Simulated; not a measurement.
# V2Na2F4O4, a composed functional: a self-consistent calculation at fixed positions

Program: an electronic-structure code (development build), plane waves with its own PAW datasets. The cell is strained, with displaced atoms. It was generated, and needn't be a real material.

## Input

Lengths are in Å, energies in eV and positions fractional. Keys for the starting density, mixing and convergence are left out.

```yaml
crystal:
  lattice:
    - [6.28148778, -0.043945, 0.00353177]
    - [-0.02501187, 3.59859267, 0.02085799]
    - [-2.46663252, 0.05609856, 6.67911796]
  atoms:
    - { symbol: V, position: [0.36741088, 0.27547537, 0.2960038] }
    - { symbol: V, position: [0.62479925, 0.751125, 0.71117061] }
    - { symbol: Na, position: [0.13854605, 0.2485706, 0.70874956] }
    - { symbol: Na, position: [0.87207229, 0.80319682, 0.2915807] }
    - { symbol: F, position: [0.12696844, 0.23438102, 0.38544106] }
    - { symbol: F, position: [0.88925023, 0.73355142, 0.6211785] }
    - { symbol: F, position: [0.6663646, 0.22798864, 0.26816924] }
    - { symbol: F, position: [0.35359937, 0.74156593, 0.73997859] }
    - { symbol: O, position: [0.59769113, 0.24639964, 0.62861225] }
    - { symbol: O, position: [0.42217567, 0.76136752, 0.36683834] }
    - { symbol: O, position: [0.22930986, 0.27098675, 0.05665379] }
    - { symbol: O, position: [0.79044942, 0.74446174, 0.94668031] }
kpoints:
  mp_grid: { grid: [3, 5, 3], shift: [0.5, 0.0, 0.0] }
magnetization:
  spin_polarized: false
scf:
  occupations: { method: fermi_dirac }
  lower_state_search: "off"
hamiltonian:
  pseudopotentials: { kind: paw }
  xc: { exchange: r2scan, correlation: pbesol }
basis:
  ecutwfc: 500
```

## Result

- Free energy: -14358.3912 eV per cell, -1196.5326 eV per atom (its zero depends on the PAW datasets)
- Energy extrapolated to zero smearing: -14358.3912 eV per cell
- Valence electrons: 96
- k-points at the start of the run: 23
- Spin: not polarised

Electrons near each atom are the smooth valence density's integral over a sphere (radii in Å: V 1.40, Na 1.40, F 0.96, O 0.95). The spheres may overlap, only waves up to 11 Å⁻¹ are summed, and the values aren't ionic charges.

| Atom | Electrons |
|---|---|
| V 1 | 14.05 |
| V 2 | 14.01 |
| Na 3 | 8.43 |
| Na 4 | 8.57 |
| F 5 | 6.80 |
| F 6 | 6.77 |
| F 7 | 6.77 |
| F 8 | 6.80 |
| O 9 | 5.76 |
| O 10 | 5.77 |
| O 11 | 5.69 |
| O 12 | 5.67 |

Long-wave Fourier components of the smooth valence density, as its integral over the cell times exp(-iG·r), in electrons:

| h k l | d, Å | Re | Im |
|---|---|---|---|
| 0 0 1 | 6.680 | -18.3 | 0.12 |
| 1 0 0 | 5.894 | -9.51 | -0.19 |
| 1 0 -1 | 5.453 | 9.85 | 0.53 |
| 1 0 1 | 3.813 | -2.79 | -0.30 |
| 0 1 0 | 3.598 | 1.15 | -0.21 |
| 1 0 -2 | 3.465 | 5.09 | 0.42 |
| 0 0 2 | 3.340 | -30.6 | 1.02 |
| 0 1 1 | 3.183 | -19.7 | -1.61 |
| 0 1 -1 | 3.153 | 17.0 | 3.64 |
| 2 0 -1 | 3.124 | -26.4 | -0.04 |
| 1 -1 0 | 3.083 | 25.6 | 3.27 |
| 1 1 0 | 3.059 | -22.1 | 2.84 |
| 1 -1 -1 | 3.028 | 11.3 | 2.03 |
| 1 1 -1 | 2.979 | -18.0 | 2.76 |

This state isn't known to be the ground state.
